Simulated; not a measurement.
# Ge4La4, r2SCAN: a self-consistent calculation at fixed positions

Program: an electronic-structure code (development build), plane waves with its own PAW datasets. The cell is strained, with displaced atoms. It was generated, and needn't be a real material.

## Input

Lengths are in Å, energies in eV and positions fractional. Keys for the starting density, mixing and convergence are left out.

```yaml
crystal:
  lattice:
    - [4.573258, 0.099216, 0.063923]
    - [2.136836, -6.920147, 0.063292]
    - [-0.094574, 0.030703, -6.701517]
  atoms:
    - { symbol: Ge, position: [0.429412, 0.19996, 0.444286] }
    - { symbol: Ge, position: [0.599969, 0.794315, 0.939529] }
    - { symbol: Ge, position: [0.643954, 0.758247, 0.555549] }
    - { symbol: Ge, position: [0.450168, 0.211689, 0.047206] }
    - { symbol: La, position: [0.030353, 0.909054, 0.283791] }
    - { symbol: La, position: [0.955703, 0.076645, 0.777153] }
    - { symbol: La, position: [0.230662, 0.544328, 0.753235] }
    - { symbol: La, position: [0.807237, 0.444136, 0.24471] }
kpoints:
  mp_grid: { grid: [4, 3, 3], shift: [0.0, 0.0, 0.0] }
magnetization:
  spin_polarized: false
scf:
  occupations: { method: gaussian, width: 0.1112 }
  lower_state_search: "off"
hamiltonian:
  pseudopotentials: { kind: paw }
  xc: r2scan
basis:
  ecutwfc: 500
```

## Result

- Free energy: -42277.1688 eV per cell, -5284.6461 eV per atom (its zero depends on the PAW datasets)
- Energy extrapolated to zero smearing: -42277.1519 eV per cell
- Valence electrons: 100
- k-points at the start of the run: 19
- Spin: not polarised

Electrons near each atom are the smooth valence density's integral over a sphere (radii in Å: Ge 1.40, La 1.40). The spheres may overlap, only waves up to 11 Å⁻¹ are summed, and the values aren't ionic charges.

| Atom | Electrons |
|---|---|
| Ge 1 | 12.98 |
| Ge 2 | 13.01 |
| Ge 3 | 13.07 |
| Ge 4 | 13.05 |
| La 5 | 8.24 |
| La 6 | 8.26 |
| La 7 | 8.27 |
| La 8 | 8.25 |

Long-wave Fourier components of the smooth valence density, as its integral over the cell times exp(-iG·r), in electrons:

| h k l | d, Å | Re | Im |
|---|---|---|---|
| 0 1 0 | 6.965 | 9.75 | 0.56 |
| 0 0 1 | 6.699 | 0.16 | 1.08 |
| 0 1 -1 | 4.853 | 14.3 | -1.92 |
| 0 1 1 | 4.804 | -11.9 | -2.87 |
| 1 0 0 | 4.398 | -22.3 | 7.63 |
| 1 1 0 | 4.286 | -19.2 | 5.47 |
| 1 0 -1 | 3.718 | -2.90 | 0.13 |
| 1 1 -1 | 3.660 | -0.43 | 1.15 |
| 1 0 1 | 3.636 | -2.56 | -0.86 |
| 1 1 1 | 3.563 | 4.19 | -0.36 |
| 0 2 0 | 3.482 | -24.4 | -3.42 |
| 0 0 2 | 3.350 | 14.0 | 4.83 |
| 1 -1 0 | 3.329 | 15.4 | -3.25 |
| 1 2 0 | 3.188 | 23.7 | -0.84 |

This state isn't known to be the ground state.
